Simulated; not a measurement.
# KYb2F7, a composed functional: a self-consistent calculation at fixed positions

Program: an electronic-structure code (development build), plane waves with its own PAW datasets. The cell matches entry 1008916 of the Crystallography Open Database, at 1.004 times its volume per atom.

## Input

Lengths are in Å, energies in eV and positions fractional. Keys for the starting density, mixing and convergence are left out.

```yaml
crystal:
  lattice:
    - [6.53628336, 0.0, 0.0]
    - [0.0, 4.22235094, 0.0]
    - [-2.81843177, 0.0, 5.79403271]
  atoms:
    - { symbol: K, position: [0.5, 0.5, 0.0] }
    - { symbol: Yb, position: [0.1922, 0.0, 0.3088] }
    - { symbol: Yb, position: [0.8078, 0.0, 0.6912] }
    - { symbol: F, position: [0.543, 0.0, 0.329] }
    - { symbol: F, position: [0.457, 0.0, 0.671] }
    - { symbol: F, position: [0.1674, 0.0, 0.9546] }
    - { symbol: F, position: [0.8326, 0.0, 0.0454] }
    - { symbol: F, position: [0.2112, 0.5, 0.2932] }
    - { symbol: F, position: [0.7888, 0.5, 0.7068] }
    - { symbol: F, position: [0.0, 0.8928, 0.5] }
kpoints:
  mp_grid: { grid: [3, 4, 3], shift: [0.5, 0.5, 0.0] }
magnetization:
  spin_polarized: false
scf:
  occupations: { method: fermi_dirac }
  lower_state_search: "off"
hamiltonian:
  pseudopotentials: { kind: paw }
  xc: { exchange: rpw86, correlation: vwn5 }
basis:
  ecutwfc: 420
```

## Result

- Free energy: -35259.2275 eV per cell, -3525.9228 eV per atom (its zero depends on the PAW datasets)
- Energy extrapolated to zero smearing: -35258.9052 eV per cell
- Valence electrons: 106
- k-points at the start of the run: 10
- Spin: not polarised

Electrons near each atom are the smooth valence density's integral over a sphere (radii in Å: K 1.40, Yb 1.40, F 0.96). The spheres may overlap, only waves up to 11 Å⁻¹ are summed, and the values aren't ionic charges.

| Atom | Electrons |
|---|---|
| K 1 | 7.79 |
| Yb 2 | 22.12 |
| Yb 3 | 22.12 |
| F 4 | 6.75 |
| F 5 | 6.75 |
| F 6 | 6.76 |
| F 7 | 6.76 |
| F 8 | 6.78 |
| F 9 | 6.78 |
| F 10 | 6.76 |

Long-wave Fourier components of the smooth valence density, as the integral over the cell of the density times exp(-iG·r), in electrons:

| h k l | d, Å | Re | Im |
|---|---|---|---|
| 1 0 0 | 5.878 | 11.1 | 0.00 |
| 0 0 1 | 5.794 | -11.5 | 0.00 |
| 1 0 -1 | 5.501 | 34.4 | 0.00 |
| 0 1 0 | 4.222 | 49.3 | 3.98 |
| 1 0 1 | 3.442 | -41.6 | 0.00 |
| 1 1 0 | 3.429 | 14.3 | 3.72 |
| 1 -1 0 | 3.429 | 14.3 | -3.72 |
| 0 1 1 | 3.412 | -13.9 | -3.71 |
| 0 1 -1 | 3.412 | -13.9 | -3.71 |
| 1 1 -1 | 3.349 | 21.8 | -3.70 |
| 1 -1 -1 | 3.349 | 21.8 | 3.70 |
| 2 0 -1 | 3.258 | 29.9 | 0.00 |
| 1 0 -2 | 3.216 | -29.9 | 0.00 |
| 2 0 0 | 2.939 | -19.4 | 0.00 |

This state isn't known to be the ground state.
